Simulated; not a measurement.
# Sr2O4, r2SCAN: a self-consistent calculation at fixed positions

Program: an electronic-structure code (development build), plane waves with its own PAW datasets. The cell is a known structure type with other elements put in, then strained and with its atoms displaced. It was generated, and needn't be a real material.

## Input

Lengths are in Å, energies in eV and positions fractional. Keys for the starting density, mixing and convergence are left out.

```yaml
crystal:
  lattice:
    - [0.05335, 3.324923, 0.029682]
    - [3.680932, 0.059763, -0.010367]
    - [1.883906, 1.638574, -6.031738]
  atoms:
    - { symbol: Sr, position: [0.342595, 0.358256, 0.295276] }
    - { symbol: Sr, position: [0.656774, 0.64308, 0.715743] }
    - { symbol: O, position: [0.011695, 0.997493, 0.000551] }
    - { symbol: O, position: [0.004604, 0.492037, 0.994128] }
    - { symbol: O, position: [0.166207, 0.15773, 0.679446] }
    - { symbol: O, position: [0.829724, 0.839677, 0.320732] }
kpoints:
  mp_grid: { grid: [6, 5, 3], shift: [0.5, 0.0, 0.0] }
magnetization:
  spin_polarized: false
scf:
  occupations: { method: fermi_dirac, width: 0.1069 }
  lower_state_search: "off"
hamiltonian:
  pseudopotentials: { kind: paw }
  xc: r2scan
basis:
  ecutwfc: 500
```

## Result

- Free energy: -9383.3171 eV per cell, -1563.8862 eV per atom (its zero depends on the PAW datasets)
- Energy extrapolated to zero smearing: -9383.3109 eV per cell
- Valence electrons: 44
- k-points at the start of the run: 45
- Spin: not polarised

Electrons near each atom are the smooth valence density's integral over a sphere (radii in Å: Sr 1.40, O 0.95). The spheres may overlap, only waves up to 11 Å⁻¹ are summed, and the values aren't ionic charges.

| Atom | Electrons |
|---|---|
| Sr 1 | 8.28 |
| Sr 2 | 8.31 |
| O 3 | 5.30 |
| O 4 | 5.56 |
| O 5 | 5.65 |
| O 6 | 5.64 |

Long-wave Fourier components of the smooth valence density, as its integral over the cell times exp(-iG·r), in electrons:

| h k l | d, Å | Re | Im |
|---|---|---|---|
| 0 0 1 | 6.041 | 2.29 | 0.33 |
| 0 1 1 | 3.526 | -1.69 | -0.06 |
| 0 1 0 | 3.514 | -1.83 | -0.08 |
| 1 0 0 | 3.219 | 7.99 | -0.41 |
| 1 0 1 | 3.190 | 7.55 | -0.01 |
| 0 0 2 | 3.020 | -5.42 | 0.87 |
| 0 1 2 | 2.724 | -0.95 | -1.09 |
| 0 1 -1 | 2.708 | -1.07 | 0.19 |
| 1 0 -1 | 2.586 | 6.80 | -0.36 |
| 1 0 2 | 2.541 | 6.24 | -0.66 |
| 1 1 1 | 2.507 | 14.9 | -0.55 |
| 1 -1 0 | 2.428 | 14.3 | 0.04 |
| 1 1 0 | 2.323 | -5.60 | -0.33 |
| 1 1 2 | 2.308 | -4.25 | -0.52 |

This state isn't known to be the ground state.
